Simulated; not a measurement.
# Tl3S6Cr3Sr2MgO6B2, a composed functional: a self-consistent calculation at fixed positions

Program: an electronic-structure code (development build), plane waves with its own PAW datasets. The cell is a stack of two films. It was generated, and needn't be a real material.

## Input

Lengths are in Å, energies in eV and positions fractional. Keys for the starting density, mixing and convergence are left out.

```yaml
crystal:
  lattice:
    - [4.217789, 0.077274, -0.00577]
    - [-2.041474, 3.628928, -0.02541]
    - [-0.030048, -0.168886, 22.36454]
  atoms:
    - { symbol: Tl, position: [0.187294, 0.551663, 0.124436] }
    - { symbol: Tl, position: [0.861692, 0.894128, 0.335065] }
    - { symbol: Tl, position: [0.52348, 0.239154, 0.547779] }
    - { symbol: S, position: [0.512966, 0.223833, 0.051608] }
    - { symbol: S, position: [0.194503, 0.561888, 0.266397] }
    - { symbol: S, position: [0.851102, 0.907078, 0.474809] }
    - { symbol: Cr, position: [0.179252, 0.568881, 0.015302] }
    - { symbol: Cr, position: [0.843159, 0.898335, 0.228837] }
    - { symbol: Cr, position: [0.525429, 0.213212, 0.444127] }
    - { symbol: S, position: [0.499052, 0.216697, 0.193741] }
    - { symbol: S, position: [0.187614, 0.536435, 0.403112] }
    - { symbol: S, position: [0.851105, 0.875174, 0.621403] }
    - { symbol: Sr, position: [0.369333, 0.987249, 0.902548] }
    - { symbol: Sr, position: [0.680691, 0.589885, 0.777456] }
    - { symbol: Mg, position: [0.358454, 0.968971, 0.672732] }
    - { symbol: O, position: [0.676252, 0.077036, 0.763906] }
    - { symbol: O, position: [0.865869, 0.480541, 0.919413] }
    - { symbol: O, position: [0.336273, 0.48246, 0.914975] }
    - { symbol: O, position: [0.168209, 0.089406, 0.763245] }
    - { symbol: O, position: [0.140218, 0.523776, 0.729928] }
    - { symbol: O, position: [0.877765, 0.04644, 0.95306] }
    - { symbol: B, position: [0.992866, 0.233364, 0.75386] }
    - { symbol: B, position: [0.039723, 0.320986, 0.929181] }
kpoints:
  mp_grid: { grid: [5, 5, 1], shift: [0.0, 0.5, 0.0] }
magnetization:
  spin_polarized: false
scf:
  occupations: { method: fermi_dirac, width: 0.0103 }
  lower_state_search: "off"
hamiltonian:
  pseudopotentials: { kind: paw }
  xc: { exchange: r2scan, correlation: pbe }
basis:
  ecutwfc: 500
```

## Result

- Free energy: -62705.9564 eV per cell, -2726.3459 eV per atom (its zero depends on the PAW datasets)
- Energy extrapolated to zero smearing: -62705.9525 eV per cell
- Valence electrons: 189
- k-points at the start of the run: 13
- Spin: not polarised

Electrons near each atom are the smooth valence density's integral over a sphere (radii in Å: Tl 1.40, S 1.32, Cr 1.40, Sr 1.40, Mg 1.40, O 0.95, B 1.15). The spheres may overlap, only waves up to 11 Å⁻¹ are summed, and the values aren't ionic charges.

| Atom | Electrons |
|---|---|
| Tl 1 | 11.34 |
| Tl 2 | 11.36 |
| Tl 3 | 11.38 |
| S 4 | 5.33 |
| S 5 | 5.36 |
| S 6 | 5.40 |
| Cr 7 | 13.16 |
| Cr 8 | 13.33 |
| Cr 9 | 13.41 |
| S 10 | 5.36 |
| S 11 | 5.35 |
| S 12 | 5.40 |
| Sr 13 | 8.76 |
| Sr 14 | 8.79 |
| Mg 15 | 9.12 |
| O 16 | 6.28 |
| O 17 | 6.18 |
| O 18 | 6.30 |
| O 19 | 6.29 |
| O 20 | 6.19 |
| O 21 | 6.17 |
| B 22 | 8.53 |
| B 23 | 8.89 |

Long-wave Fourier components of the smooth valence density, as its integral over the cell times exp(-iG·r), in electrons:

| h k l | d, Å | Re | Im |
|---|---|---|---|
| 0 0 1 | 22.363 | 9.23 | 4.17 |
| 0 0 2 | 11.181 | -1.46 | 9.92 |
| 0 0 3 | 7.454 | 3.44 | -3.77 |
| 0 0 4 | 5.591 | 24.5 | 22.7 |
| 0 0 5 | 4.473 | -1.82 | 13.6 |
| 0 0 6 | 3.727 | -29.6 | 4.17 |
| 1 0 0 | 3.714 | -0.09 | -5.80 |
| 1 0 -1 | 3.669 | 9.58 | -7.80 |
| 0 1 0 | 3.665 | 7.13 | -5.32 |
| 1 0 1 | 3.658 | 24.0 | -28.0 |
| 0 1 -1 | 3.626 | -34.3 | 6.23 |
| 0 1 1 | 3.608 | -12.9 | 11.4 |
| 1 -1 0 | 3.598 | -7.56 | 0.95 |
| 1 -1 1 | 3.555 | -1.45 | 12.3 |

This state isn't known to be the ground state.
